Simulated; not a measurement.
# Ga2CdSe4, LDA: a self-consistent calculation at fixed positions

Program: an electronic-structure code (development build), plane waves with its own PAW datasets. The cell is a known structure type with other elements put in, at an estimated volume. It was generated, and needn't be a real material.

## Input

Lengths are in Å, energies in eV and positions fractional. Keys for the starting density, mixing and convergence are left out.

```yaml
crystal:
  lattice:
    - [0.0, 5.904889, 0.0]
    - [5.904889, 0.0, 0.0]
    - [2.952445, 2.952445, -5.334097]
  atoms:
    - { symbol: Ga, position: [0.5, 0.5, 0.0] }
    - { symbol: Ga, position: [0.75, 0.25, 0.5] }
    - { symbol: Cd, position: [0.0, 0.0, 0.0] }
    - { symbol: Se, position: [0.4, 0.41, 0.72] }
    - { symbol: Se, position: [0.59, 0.12, 0.28] }
    - { symbol: Se, position: [0.88, 0.87, 0.72] }
    - { symbol: Se, position: [0.13, 0.6, 0.28] }
kpoints:
  mp_grid: { grid: [4, 4, 4], shift: [0.0, 0.0, 0.5] }
magnetization:
  spin_polarized: false
scf:
  occupations: { method: fermi_dirac }
  lower_state_search: "off"
hamiltonian:
  pseudopotentials: { kind: paw }
  xc: lda
basis:
  ecutwfc: 420
```

## Result

- Free energy: -37068.7215 eV per cell, -5295.5316 eV per atom (its zero depends on the PAW datasets)
- Energy extrapolated to zero smearing: -37068.7214 eV per cell
- Valence electrons: 110
- k-points at the start of the run: 12
- Spin: not polarised

Electrons near each atom are the smooth valence density's integral over a sphere (radii in Å: Ga 1.40, Cd 1.40, Se 1.40). The spheres may overlap, only waves up to 11 Å⁻¹ are summed, and the values aren't ionic charges.

| Atom | Electrons |
|---|---|
| Ga 1 | 12.08 |
| Ga 2 | 12.13 |
| Cd 3 | 18.76 |
| Se 4 | 15.03 |
| Se 5 | 15.03 |
| Se 6 | 15.03 |
| Se 7 | 15.03 |

Long-wave Fourier components of the smooth valence density, as its integral over the cell times exp(-iG·r), in electrons:

| h k l | d, Å | Re | Im |
|---|---|---|---|
| 0 0 1 | 5.334 | 6.81 | 0.00 |
| 0 1 0 | 5.166 | 2.67 | -9.78 |
| 0 1 1 | 5.166 | 2.67 | 9.78 |
| 1 0 0 | 5.166 | 2.67 | 9.78 |
| 1 0 1 | 5.166 | 2.67 | -9.78 |
| 1 1 1 | 4.175 | 16.3 | 0.00 |
| 1 -1 0 | 4.175 | 16.3 | 0.00 |
| 1 -1 1 | 3.288 | 33.1 | 44.8 |
| 1 -1 -1 | 3.288 | 33.1 | -44.8 |
| 1 1 0 | 3.288 | 33.1 | 44.8 |
| 1 1 2 | 3.288 | 33.1 | -44.8 |
| 0 1 2 | 3.046 | 8.13 | -9.63 |
| 0 1 -1 | 3.046 | 8.13 | 9.63 |
| 1 0 2 | 3.046 | 8.13 | 9.63 |

This state isn't known to be the ground state.
